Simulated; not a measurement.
# SrZrO3, a composed functional: a self-consistent calculation at fixed positions

Program: an electronic-structure code (development build), plane waves with its own PAW datasets. The cell is disordered. It was generated, and needn't be a real material.

## Input

Lengths are in Å, energies in eV and positions fractional. Keys for the starting density, mixing and convergence are left out.

```yaml
crystal:
  lattice:
    - [3.603441, -0.30743, 0.065671]
    - [-0.758985, 4.698903, -0.052121]
    - [-0.146032, -1.236903, 4.631065]
  atoms:
    - { symbol: Sr, position: [0.923986, 0.076606, 0.668965] }
    - { symbol: Zr, position: [0.74207, 0.629127, 0.057148] }
    - { symbol: O, position: [0.139355, 0.574487, 0.502347] }
    - { symbol: O, position: [0.343072, 0.892321, 0.313401] }
    - { symbol: O, position: [0.546465, 0.383387, 0.456919] }
kpoints:
  mp_grid: { grid: [5, 4, 4], shift: [0.0, 0.0, 0.0] }
magnetization:
  spin_polarized: false
scf:
  occupations: { method: gaussian, width: 0.1196 }
  lower_state_search: "off"
hamiltonian:
  pseudopotentials: { kind: paw }
  xc: { exchange: rpw86, correlation: pbe }
basis:
  ecutwfc: 420
```

## Result

- Free energy: -9519.0196 eV per cell, -1903.8039 eV per atom (its zero depends on the PAW datasets)
- Energy extrapolated to zero smearing: -9519.0002 eV per cell
- Valence electrons: 40
- k-points at the start of the run: 42
- Spin: not polarised

Electrons near each atom are the smooth valence density's integral over a sphere (radii in Å: Sr 1.40, Zr 1.40, O 0.95). The spheres may overlap, only waves up to 11 Å⁻¹ are summed, and the values aren't ionic charges.

| Atom | Electrons |
|---|---|
| Sr 1 | 8.21 |
| Zr 2 | 9.87 |
| O 3 | 5.42 |
| O 4 | 5.56 |
| O 5 | 5.42 |

Long-wave Fourier components of the smooth valence density, as the integral over the cell of the density times exp(-iG·r), in electrons:

| h k l | d, Å | Re | Im |
|---|---|---|---|
| 0 0 1 | 4.622 | -7.94 | -3.38 |
| 0 1 0 | 4.451 | -4.26 | 4.99 |
| 0 1 -1 | 3.742 | -6.91 | 2.46 |
| 1 0 0 | 3.503 | 0.32 | 3.00 |
| 1 -1 0 | 3.162 | 1.28 | -3.55 |
| 1 0 -1 | 2.873 | 2.66 | 0.79 |
| 0 1 1 | 2.850 | 4.93 | 6.79 |
| 1 -1 1 | 2.794 | -0.48 | 1.09 |
| 1 0 1 | 2.717 | -2.59 | 13.8 |
| 1 1 0 | 2.470 | 3.27 | -1.84 |
| 1 -1 -1 | 2.458 | 10.7 | -5.35 |
| 1 1 -1 | 2.372 | -2.68 | -9.28 |
| 0 1 -2 | 2.319 | -11.4 | 0.82 |
| 0 0 2 | 2.311 | 5.48 | -1.38 |

This state isn't known to be the ground state.
